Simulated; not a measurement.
# Er2BaNiO5, r2SCAN: a self-consistent calculation at fixed positions

Program: an electronic-structure code (development build), plane waves with its own PAW datasets. The cell matches entry 1006034 of the Crystallography Open Database, at 1.020 times its volume per atom.

## Input

Lengths are in Å, energies in eV and positions fractional. Keys for the starting density, mixing and convergence are left out.

```yaml
crystal:
  lattice:
    - [-1.88568135, 2.88312184, 5.67410335]
    - [1.88568135, -2.88312184, 5.67410335]
    - [1.88568135, 2.88312184, -5.67410335]
  atoms:
    - { symbol: Er, position: [0.2027, 0.2027, 0.0] }
    - { symbol: Er, position: [0.7973, 0.7973, 0.0] }
    - { symbol: Ba, position: [0.5, 0.0, 0.5] }
    - { symbol: Ni, position: [0.0, 0.5, 0.5] }
    - { symbol: O, position: [0.3892, 0.6483, 0.7409] }
    - { symbol: O, position: [0.9074, 0.6483, 0.2591] }
    - { symbol: O, position: [0.6108, 0.3517, 0.2591] }
    - { symbol: O, position: [0.0926, 0.3517, 0.7409] }
    - { symbol: O, position: [0.0, 0.0, 0.0] }
kpoints:
  mp_grid: { grid: [4, 5, 6], shift: [0.0, 0.0, 0.0] }
magnetization:
  spin_polarized: false
scf:
  occupations: { method: fermi_dirac, width: 0.0215 }
  lower_state_search: standard
hamiltonian:
  pseudopotentials: { kind: paw }
  xc: r2scan
basis:
  ecutwfc: 500
```

## Result

- Free energy: -38857.1090 eV per cell, -4317.4566 eV per atom (its zero depends on the PAW datasets)
- Energy extrapolated to zero smearing: -38857.0749 eV per cell
- Valence electrons: 102
- k-points at the start of the run: 62
- Spin: not polarised

Electrons near each atom are the smooth valence density's integral over a sphere (radii in Å: Er 1.40, Ba 1.40, Ni 1.38, O 0.95). The spheres may overlap, only waves up to 11 Å⁻¹ are summed, and the values aren't ionic charges.

| Atom | Electrons |
|---|---|
| Er 1 | 20.07 |
| Er 2 | 20.07 |
| Ba 3 | 7.35 |
| Ni 4 | 17.98 |
| O 5 | 5.67 |
| O 6 | 5.67 |
| O 7 | 5.67 |
| O 8 | 5.67 |
| O 9 | 5.80 |

Long-wave Fourier components of the smooth valence density, as its integral over the cell times exp(-iG·r), in electrons:

| h k l | d, Å | Re | Im |
|---|---|---|---|
| 1 1 -1 | 5.674 | -9.01 | 0.00 |
| 0 1 -1 | 5.141 | 26.6 | 0.00 |
| 1 0 0 | 5.141 | 26.6 | 0.00 |
| 0 1 0 | 3.579 | -7.61 | 0.00 |
| 1 0 -1 | 3.579 | -7.61 | 0.00 |
| 1 2 -2 | 3.163 | -9.64 | 0.00 |
| 2 1 -1 | 3.163 | -9.64 | 0.00 |
| 0 0 1 | 3.156 | 16.1 | 0.00 |
| 1 -1 0 | 3.156 | 16.1 | 0.00 |
| 1 -1 1 | 2.883 | 31.3 | 0.00 |
| 2 2 -2 | 2.837 | 16.4 | 0.00 |
| 0 2 -1 | 2.758 | -34.0 | 0.00 |
| 1 1 0 | 2.758 | -34.0 | 0.00 |
| 1 1 -2 | 2.758 | -34.0 | 0.00 |

This state isn't known to be the ground state.
